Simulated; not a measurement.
# Co2Ge2Tb2, a composed functional: a self-consistent calculation at fixed positions

Program: an electronic-structure code (development build), plane waves with its own PAW datasets. The cell is a known structure type with other elements put in, at an estimated volume. It was generated, and needn't be a real material.

## Input

Lengths are in Å, energies in eV and positions fractional. Keys for the starting density, mixing and convergence are left out.

```yaml
crystal:
  lattice:
    - [4.096502, 0.0, 0.0]
    - [0.0, 4.096502, 0.0]
    - [0.0, 0.0, 6.769249]
  atoms:
    - { symbol: Co, position: [0.0, 0.0, 0.0] }
    - { symbol: Co, position: [0.5, 0.5, 0.0] }
    - { symbol: Ge, position: [0.0, 0.5, 0.83] }
    - { symbol: Ge, position: [0.5, 0.0, 0.17] }
    - { symbol: Tb, position: [0.0, 0.5, 0.33] }
    - { symbol: Tb, position: [0.5, 0.0, 0.67] }
kpoints:
  mp_grid: { grid: [5, 5, 3], shift: [0.5, 0.5, 0.5] }
magnetization:
  spin_polarized: false
scf:
  occupations: { method: gaussian, width: 0.0689 }
  lower_state_search: "off"
hamiltonian:
  pseudopotentials: { kind: paw }
  xc: { exchange: rpbe, correlation: lda }
basis:
  ecutwfc: 420
```

## Result

- Free energy: -39044.8228 eV per cell, -6507.4705 eV per atom (its zero depends on the PAW datasets)
- Energy extrapolated to zero smearing: -39044.7639 eV per cell
- Valence electrons: 100
- k-points at the start of the run: 12
- Spin: not polarised

Electrons near each atom are the smooth valence density's integral over a sphere (radii in Å: Co 1.39, Ge 1.40, Tb 1.40). The spheres may overlap, only waves up to 11 Å⁻¹ are summed, and the values aren't ionic charges.

| Atom | Electrons |
|---|---|
| Co 1 | 16.90 |
| Co 2 | 16.90 |
| Ge 3 | 13.33 |
| Ge 4 | 13.33 |
| Tb 5 | 16.93 |
| Tb 6 | 16.93 |

Long-wave Fourier components of the smooth valence density, as the integral over the cell of the density times exp(-iG·r), in electrons:

| h k l | d, Å | Re | Im |
|---|---|---|---|
| 0 0 1 | 6.769 | 28.1 | 0.00 |
| 0 1 1 | 3.505 | 0.00 | 4.24 |
| 0 1 -1 | 3.505 | 0.00 | -4.24 |
| 1 0 1 | 3.505 | 0.00 | -4.24 |
| 1 0 -1 | 3.505 | 0.00 | 4.24 |
| 0 0 2 | 3.385 | 1.75 | 0.00 |
| 1 1 0 | 2.897 | -16.9 | 0.00 |
| 1 -1 0 | 2.897 | -16.9 | 0.00 |
| 1 1 1 | 2.663 | 25.3 | 0.00 |
| 1 1 -1 | 2.663 | 25.3 | 0.00 |
| 1 -1 1 | 2.663 | 25.3 | 0.00 |
| 1 -1 -1 | 2.663 | 25.3 | 0.00 |
| 0 1 2 | 2.609 | 0.00 | -32.5 |
| 0 1 -2 | 2.609 | 0.00 | 32.5 |

A later search on this cell and these settings reached a state 73 meV per atom lower, so the state above isn't the ground state. Spin polarisation was switched off, and a magnetic state may lie much lower.
